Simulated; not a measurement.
# HoRh3, r2SCAN: a self-consistent calculation at fixed positions

Program: an electronic-structure code (development build), plane waves with its own PAW datasets. The cell is a known structure type with other elements put in, then strained and with its atoms displaced. It was generated, and needn't be a real material.

## Input

Lengths are in Å, energies in eV and positions fractional. Keys for the starting density, mixing and convergence are left out.

```yaml
crystal:
  lattice:
    - [3.861057, -0.010108, 0.055601]
    - [-0.010108, 3.941982, 0.01866]
    - [0.055601, 0.01866, 3.910961]
  atoms:
    - { symbol: Ho, position: [0.968673, 0.013924, 0.026532] }
    - { symbol: Rh, position: [0.967358, 0.511498, 0.517854] }
    - { symbol: Rh, position: [0.491461, 0.02572, 0.503982] }
    - { symbol: Rh, position: [0.479885, 0.539356, 0.008028] }
kpoints:
  mp_grid: { grid: [5, 5, 5], shift: [0.0, 0.0, 0.0] }
magnetization:
  spin_polarized: false
scf:
  occupations: { method: tetrahedron }
hamiltonian:
  pseudopotentials: { kind: paw }
  xc: r2scan
basis:
  ecutwfc: 500
```

## Result

- Free energy: -30575.0277 eV per cell, -7643.7569 eV per atom (its zero depends on the PAW datasets)
- Valence electrons: 72
- k-points at the start of the run: 63
- Spin: not polarised

Electrons near each atom are the smooth valence density's integral over a sphere (radii in Å: Ho 1.40, Rh 1.40). The spheres may overlap, only waves up to 11 Å⁻¹ are summed, and the values aren't ionic charges.

| Atom | Electrons |
|---|---|
| Ho 1 | 19.43 |
| Rh 2 | 16.48 |
| Rh 3 | 16.50 |
| Rh 4 | 16.49 |

Long-wave Fourier components of the smooth valence density, as its integral over the cell times exp(-iG·r), in electrons:

| h k l | d, Å | Re | Im |
|---|---|---|---|
| 0 1 0 | 3.942 | 3.22 | 0.63 |
| 0 0 1 | 3.910 | 2.86 | -1.53 |
| 1 0 0 | 3.860 | 2.55 | 3.40 |
| 0 1 1 | 2.789 | 2.80 | -0.25 |
| 1 0 1 | 2.787 | 2.84 | -1.02 |
| 1 -1 0 | 2.765 | 2.18 | 2.37 |
| 0 1 -1 | 2.763 | 3.00 | 4.73 |
| 1 1 0 | 2.750 | 2.76 | -0.05 |
| 1 0 -1 | 2.708 | 2.54 | 0.46 |
| 1 1 1 | 2.279 | 34.5 | -2.88 |
| 1 -1 1 | 2.272 | 33.9 | 6.62 |
| 1 -1 -1 | 2.243 | 31.5 | 12.7 |
| 1 1 -1 | 2.221 | 33.0 | 3.53 |
| 0 2 0 | 1.971 | 27.3 | -7.68 |

This state isn't known to be the ground state.
